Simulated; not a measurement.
# Si2YbV2, r2SCAN: a self-consistent calculation at fixed positions

Program: an electronic-structure code (development build), plane waves with its own PAW datasets. The cell is a known structure type with other elements put in, then strained and with its atoms displaced. It was generated, and needn't be a real material.

## Input

Lengths are in Å, energies in eV and positions fractional. Keys for the starting density, mixing and convergence are left out.

```yaml
crystal:
  lattice:
    - [0.002469, 3.983261, 0.003015]
    - [3.981611, 0.002469, 0.004333]
    - [1.986137, 1.988758, -5.410485]
  atoms:
    - { symbol: Si, position: [0.381284, 0.37991, 0.23305] }
    - { symbol: Si, position: [0.620724, 0.613713, 0.769473] }
    - { symbol: Yb, position: [0.00834, 0.987794, 0.008076] }
    - { symbol: V, position: [0.754701, 0.229689, 0.506613] }
    - { symbol: V, position: [0.25172, 0.740899, 0.487121] }
kpoints:
  mp_grid: { grid: [5, 5, 4], shift: [0.0, 0.0, 0.5] }
magnetization:
  spin_polarized: false
scf:
  occupations: { method: fermi_dirac, width: 0.0117 }
  lower_state_search: standard
hamiltonian:
  pseudopotentials: { kind: paw }
  xc: r2scan
basis:
  ecutwfc: 500
```

## Result

- Free energy: -20920.6124 eV per cell, -4184.1225 eV per atom (its zero depends on the PAW datasets)
- Energy extrapolated to zero smearing: -20920.6115 eV per cell
- Valence electrons: 58
- k-points at the start of the run: 50
- Spin: not polarised

Electrons near each atom are the smooth valence density's integral over a sphere (radii in Å: Si 1.40, Yb 1.40, V 1.40). The spheres may overlap, only waves up to 11 Å⁻¹ are summed, and the values aren't ionic charges.

| Atom | Electrons |
|---|---|
| Si 1 | 3.76 |
| Si 2 | 3.69 |
| Yb 3 | 22.04 |
| V 4 | 12.32 |
| V 5 | 12.33 |

Long-wave Fourier components of the smooth valence density, as its integral over the cell times exp(-iG·r), in electrons:

| h k l | d, Å | Re | Im |
|---|---|---|---|
| 0 0 1 | 5.414 | -0.84 | -1.51 |
| 1 0 0 | 3.740 | 15.9 | -0.96 |
| 0 1 0 | 3.740 | 16.4 | 1.43 |
| 1 0 1 | 3.736 | 14.2 | -1.86 |
| 0 1 1 | 3.734 | 16.2 | 0.51 |
| 1 1 1 | 2.818 | 1.89 | -1.88 |
| 1 -1 0 | 2.814 | 1.79 | -0.29 |
| 0 0 2 | 2.707 | 28.8 | -0.93 |
| 0 1 -1 | 2.677 | 14.6 | 1.84 |
| 1 0 -1 | 2.677 | 17.0 | -0.06 |
| 1 0 2 | 2.673 | 18.0 | -2.32 |
| 0 1 2 | 2.671 | 14.8 | -0.57 |
| 1 1 0 | 2.502 | 28.8 | 1.39 |
| 1 -1 1 | 2.498 | 28.5 | -3.92 |

This state isn't known to be the ground state.
